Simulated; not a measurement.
# Cd4Se4, r2SCAN: a self-consistent calculation at fixed positions

Program: an electronic-structure code (development build), plane waves with its own PAW datasets. The cell is strained, with displaced atoms. It was generated, and needn't be a real material.

## Input

Lengths are in Å, energies in eV and positions fractional. Keys for the starting density, mixing and convergence are left out.

```yaml
crystal:
  lattice:
    - [6.28978, 3.722283, 0.125655]
    - [-2.097967, 3.724663, 0.000747]
    - [0.101925, 0.060255, 6.909743]
  atoms:
    - { symbol: Cd, position: [0.3451, 0.026894, 0.982178] }
    - { symbol: Cd, position: [0.833519, 0.442442, 0.036292] }
    - { symbol: Cd, position: [0.15633, 0.507012, 0.505919] }
    - { symbol: Cd, position: [0.684798, 0.015798, 0.500584] }
    - { symbol: Se, position: [0.336864, 0.011349, 0.346749] }
    - { symbol: Se, position: [0.849029, 0.509241, 0.374641] }
    - { symbol: Se, position: [0.175129, 0.549178, 0.87098] }
    - { symbol: Se, position: [0.669401, 0.018669, 0.889157] }
kpoints:
  mp_grid: { grid: [3, 4, 3], shift: [0.5, 0.5, 0.5] }
magnetization:
  spin_polarized: false
scf:
  occupations: { method: cold, width: 0.2702 }
  lower_state_search: "off"
hamiltonian:
  pseudopotentials: { kind: paw }
  xc: r2scan
basis:
  ecutwfc: 500
```

## Result

- Free energy: -54990.2736 eV per cell, -6873.7842 eV per atom (its zero depends on the PAW datasets)
- Energy extrapolated to zero smearing: -54990.2736 eV per cell
- Valence electrons: 144
- k-points at the start of the run: 18
- Spin: not polarised

Electrons near each atom are the smooth valence density's integral over a sphere (radii in Å: Cd 1.40, Se 1.40). The spheres may overlap, only waves up to 11 Å⁻¹ are summed, and the values aren't ionic charges.

| Atom | Electrons |
|---|---|
| Cd 1 | 18.91 |
| Cd 2 | 18.84 |
| Cd 3 | 18.81 |
| Cd 4 | 18.72 |
| Se 5 | 15.11 |
| Se 6 | 15.35 |
| Se 7 | 15.17 |
| Se 8 | 15.23 |

Long-wave Fourier components of the smooth valence density, as its integral over the cell times exp(-iG·r), in electrons:

| h k l | d, Å | Re | Im |
|---|---|---|---|
| 1 0 0 | 7.304 | 2.19 | 1.32 |
| 0 0 1 | 6.907 | 2.10 | -3.74 |
| 1 0 1 | 5.106 | -1.51 | -3.68 |
| 1 0 -1 | 4.934 | -10.9 | 0.74 |
| 0 1 0 | 4.274 | 1.26 | -7.01 |
| 1 1 0 | 3.724 | -47.1 | 5.51 |
| 1 -1 0 | 3.655 | -62.0 | -0.54 |
| 2 0 0 | 3.652 | -52.3 | 4.32 |
| 0 1 -1 | 3.635 | 6.92 | -7.69 |
| 0 1 1 | 3.634 | 1.11 | -3.07 |
| 0 0 2 | 3.453 | 53.8 | 42.3 |
| 1 1 1 | 3.302 | -27.9 | -16.1 |
| 2 0 1 | 3.275 | 30.4 | 20.0 |
| 1 1 -1 | 3.254 | 35.5 | -27.2 |

This state isn't known to be the ground state.
